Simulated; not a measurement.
# Zn2Tb2, PBE +U: a self-consistent calculation at fixed positions

Program: an electronic-structure code (development build), plane waves with its own PAW datasets. The cell matches entry 1539648 of the Crystallography Open Database, at 0.990 times its volume per atom.

## Input

Lengths are in Å, energies in eV and positions fractional. Keys for the starting density, mixing and convergence are left out.

```yaml
crystal:
  lattice:
    - [3.55379972, 3.55379972, 0.0]
    - [3.55379972, -3.55379972, 0.0]
    - [0.0, 0.0, 3.55379972]
  atoms:
    - { symbol: Zn, position: [0.0, 0.5, 0.5] }
    - { symbol: Zn, position: [0.5, 0.0, 0.5] }
    - { symbol: Tb, position: [0.0, 0.0, 0.0] }
    - { symbol: Tb, position: [0.5, 0.5, 0.0] }
kpoints:
  mp_grid: { grid: [4, 4, 5], shift: [0.5, 0.5, 0.5] }
magnetization:
  spin_polarized: true
scf:
  occupations: { method: fermi_dirac, width: 0.1162 }
hamiltonian:
  pseudopotentials: { kind: paw }
  xc: pbe
  hubbard:
    projectors: all-electron-ortho-atomic
    sites: [{ species: Tb, l: f, u_eff: 7.15 }]
basis:
  ecutwfc: 420
```

## Result

- Free energy: -26526.2714 eV per cell, -6631.5679 eV per atom (its zero depends on the PAW datasets)
- Energy extrapolated to zero smearing: -26526.2083 eV per cell
- Valence electrons: 62
- k-points at the start of the run: 9
- Spin: collinear
- Total spin moment of the cell: about 13.2 μB

Electrons near each atom are the smooth valence density's integral over a sphere (radii in Å: Zn 1.40, Tb 1.40). The spheres may overlap, only waves up to 11 Å⁻¹ are summed, and the values aren't ionic charges. The spin moments are the program's own, from other spheres that don't overlap.

| Atom | Electrons | Spin moment, μB |
|---|---|---|
| Zn 1 | 11.28 | 0.04 |
| Zn 2 | 11.28 | 0.04 |
| Tb 3 | 16.79 | 6.27 |
| Tb 4 | 16.79 | 6.27 |

Long-wave Fourier components of the smooth valence density, as its integral over the cell times exp(-iG·r), in electrons:

| h k l | d, Å | Re | Im |
|---|---|---|---|
| 1 1 0 | 3.554 | 7.35 | 0.00 |
| 0 0 1 | 3.554 | 7.37 | 0.00 |
| 1 -1 0 | 3.554 | 7.35 | 0.00 |
| 0 2 0 | 2.513 | 34.7 | 0.00 |
| 1 1 1 | 2.513 | 34.7 | 0.00 |
| 1 1 -1 | 2.513 | 34.7 | 0.00 |
| 1 -1 1 | 2.513 | 34.7 | 0.00 |
| 1 -1 -1 | 2.513 | 34.7 | 0.00 |
| 2 0 0 | 2.513 | 34.7 | 0.00 |
| 0 2 1 | 2.052 | 2.91 | 0.00 |
| 0 2 -1 | 2.052 | 2.91 | 0.00 |
| 2 0 1 | 2.052 | 2.91 | 0.00 |
| 2 0 -1 | 2.052 | 2.91 | 0.00 |
| 2 2 0 | 1.777 | 24.2 | 0.00 |

This state isn't known to be the ground state. An open f shell has many self-consistent states, and a run often ends in a higher one.
